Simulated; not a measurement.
# Sc2In2Ag4, r2SCAN: a self-consistent calculation at fixed positions

Program: an electronic-structure code (development build), plane waves with its own PAW datasets. The cell is disordered. It was generated, and needn't be a real material.

## Input

Lengths are in Å, energies in eV and positions fractional. Keys for the starting density, mixing and convergence are left out.

```yaml
crystal:
  lattice:
    - [5.125929, -0.547446, -0.058065]
    - [-0.63189, 6.366459, -0.453832]
    - [0.666008, -0.631083, 4.744504]
  atoms:
    - { symbol: Sc, position: [0.726134, 0.454554, 0.184952] }
    - { symbol: Sc, position: [0.023348, 0.57444, 0.669176] }
    - { symbol: In, position: [0.750416, 0.864, 0.03234] }
    - { symbol: In, position: [0.185839, 0.173452, 0.351508] }
    - { symbol: Ag, position: [0.254788, 0.70947, 0.173412] }
    - { symbol: Ag, position: [0.476002, 0.440958, 0.722578] }
    - { symbol: Ag, position: [0.75007, 0.134004, 0.698365] }
    - { symbol: Ag, position: [0.223379, 0.020675, 0.80387] }
kpoints:
  mp_grid: { grid: [4, 3, 4], shift: [0.5, 0.0, 0.5] }
magnetization:
  spin_polarized: false
scf:
  occupations: { method: gaussian, width: 0.0178 }
  lower_state_search: "off"
hamiltonian:
  pseudopotentials: { kind: paw }
  xc: r2scan
basis:
  ecutwfc: 500
```

## Result

- Free energy: -45918.6649 eV per cell, -5739.8331 eV per atom (its zero depends on the PAW datasets)
- Energy extrapolated to zero smearing: -45918.6642 eV per cell
- Valence electrons: 124
- k-points at the start of the run: 24
- Spin: not polarised

Electrons near each atom are the smooth valence density's integral over a sphere (radii in Å: Sc 1.40, In 1.40, Ag 1.40). The spheres may overlap, only waves up to 11 Å⁻¹ are summed, and the values aren't ionic charges.

| Atom | Electrons |
|---|---|
| Sc 1 | 9.63 |
| Sc 2 | 9.77 |
| In 3 | 11.74 |
| In 4 | 11.73 |
| Ag 5 | 18.28 |
| Ag 6 | 18.44 |
| Ag 7 | 18.34 |
| Ag 8 | 18.34 |

Long-wave Fourier components of the smooth valence density, as the integral over the cell of the density times exp(-iG·r), in electrons:

| h k l | d, Å | Re | Im |
|---|---|---|---|
| 0 1 0 | 6.166 | 3.24 | -4.49 |
| 1 0 0 | 5.023 | -2.40 | -10.2 |
| 0 0 1 | 4.698 | 7.99 | 21.1 |
| 1 -1 0 | 4.287 | 1.55 | -8.40 |
| 0 1 -1 | 4.135 | -14.2 | 10.9 |
| 1 0 1 | 3.618 | -10.9 | -5.29 |
| 1 1 0 | 3.593 | 22.2 | 2.13 |
| 1 -1 1 | 3.580 | 6.78 | 5.18 |
| 0 1 1 | 3.435 | 24.6 | 26.6 |
| 1 0 -1 | 3.270 | 4.99 | 7.43 |
| 0 2 0 | 3.083 | 12.9 | -14.1 |
| 1 1 -1 | 2.908 | 13.1 | -9.48 |
| 1 -1 -1 | 2.870 | -5.54 | -6.68 |
| 1 -2 0 | 2.866 | 6.78 | 19.7 |

This state isn't known to be the ground state.
